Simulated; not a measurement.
# Sb2Au2Eu2, PBE +U: a self-consistent calculation at fixed positions

Program: an electronic-structure code (development build), plane waves with its own PAW datasets. The cell matches entry 7209387 of the Crystallography Open Database, at 0.984 times its volume per atom.

## Input

Lengths are in Å, energies in eV and positions fractional. Keys for the starting density, mixing and convergence are left out.

```yaml
crystal:
  lattice:
    - [4.64433499, 0.0, 0.0]
    - [-2.3221675, 4.02210949, 0.0]
    - [0.0, 0.0, 8.44117086]
  atoms:
    - { symbol: Sb, position: [0.3333, 0.6667, 0.25] }
    - { symbol: Sb, position: [0.6666, 0.3333, 0.75] }
    - { symbol: Au, position: [0.3333, 0.6667, 0.75] }
    - { symbol: Au, position: [0.6666, 0.3333, 0.25] }
    - { symbol: Eu, position: [0.0, 0.0, 0.0] }
    - { symbol: Eu, position: [0.0, 0.0, 0.5] }
kpoints:
  mp_grid: { grid: [5, 5, 2], shift: [0.0, 0.0, 0.5] }
magnetization:
  spin_polarized: true
scf:
  occupations: { method: fermi_dirac }
hamiltonian:
  pseudopotentials: { kind: paw }
  xc: pbe
  hubbard:
    projectors: all-electron-ortho-atomic
    sites: [{ species: Eu, l: f, u_eff: 5.59 }]
basis:
  ecutwfc: 420
```

## Result

- Free energy: -56805.2264 eV per cell, -9467.5377 eV per atom (its zero depends on the PAW datasets)
- Energy extrapolated to zero smearing: -56805.2094 eV per cell
- Valence electrons: 102
- k-points at the start of the run: 9
- Spin: collinear
- Total spin moment of the cell: about 14.1 μB

Electrons near each atom are the smooth valence density's integral over a sphere (radii in Å: Sb 1.40, Au 1.40, Eu 1.40). The spheres may overlap, only waves up to 11 Å⁻¹ are summed, and the values aren't ionic charges. The spin moments are the program's own, from other spheres that don't overlap.

| Atom | Electrons | Spin moment, μB |
|---|---|---|
| Sb 1 | 13.29 | -0.03 |
| Sb 2 | 13.29 | -0.03 |
| Au 3 | 17.95 | -0.01 |
| Au 4 | 17.95 | -0.01 |
| Eu 5 | 14.83 | 6.96 |
| Eu 6 | 14.83 | 6.96 |

Long-wave Fourier components of the smooth valence density, as its integral over the cell times exp(-iG·r), in electrons:

| h k l | d, Å | Re | Im |
|---|---|---|---|
| 0 0 2 | 4.221 | -27.0 | 0.00 |
| 1 0 0 | 4.022 | -1.27 | -0.01 |
| 1 -1 0 | 4.022 | -1.27 | -0.01 |
| 0 1 0 | 4.022 | -1.26 | 0.00 |
| 1 0 1 | 3.631 | 5.65 | 0.00 |
| 1 0 -1 | 3.631 | -5.65 | 0.00 |
| 1 -1 1 | 3.631 | -5.65 | 0.00 |
| 1 -1 -1 | 3.631 | 5.65 | 0.00 |
| 0 1 1 | 3.631 | -5.66 | 0.00 |
| 0 1 -1 | 3.631 | 5.66 | 0.00 |
| 1 0 2 | 2.912 | 39.1 | 0.01 |
| 1 0 -2 | 2.912 | 39.1 | 0.01 |
| 1 -1 2 | 2.912 | 39.1 | 0.01 |
| 1 -1 -2 | 2.912 | 39.1 | 0.01 |

This state isn't known to be the ground state.
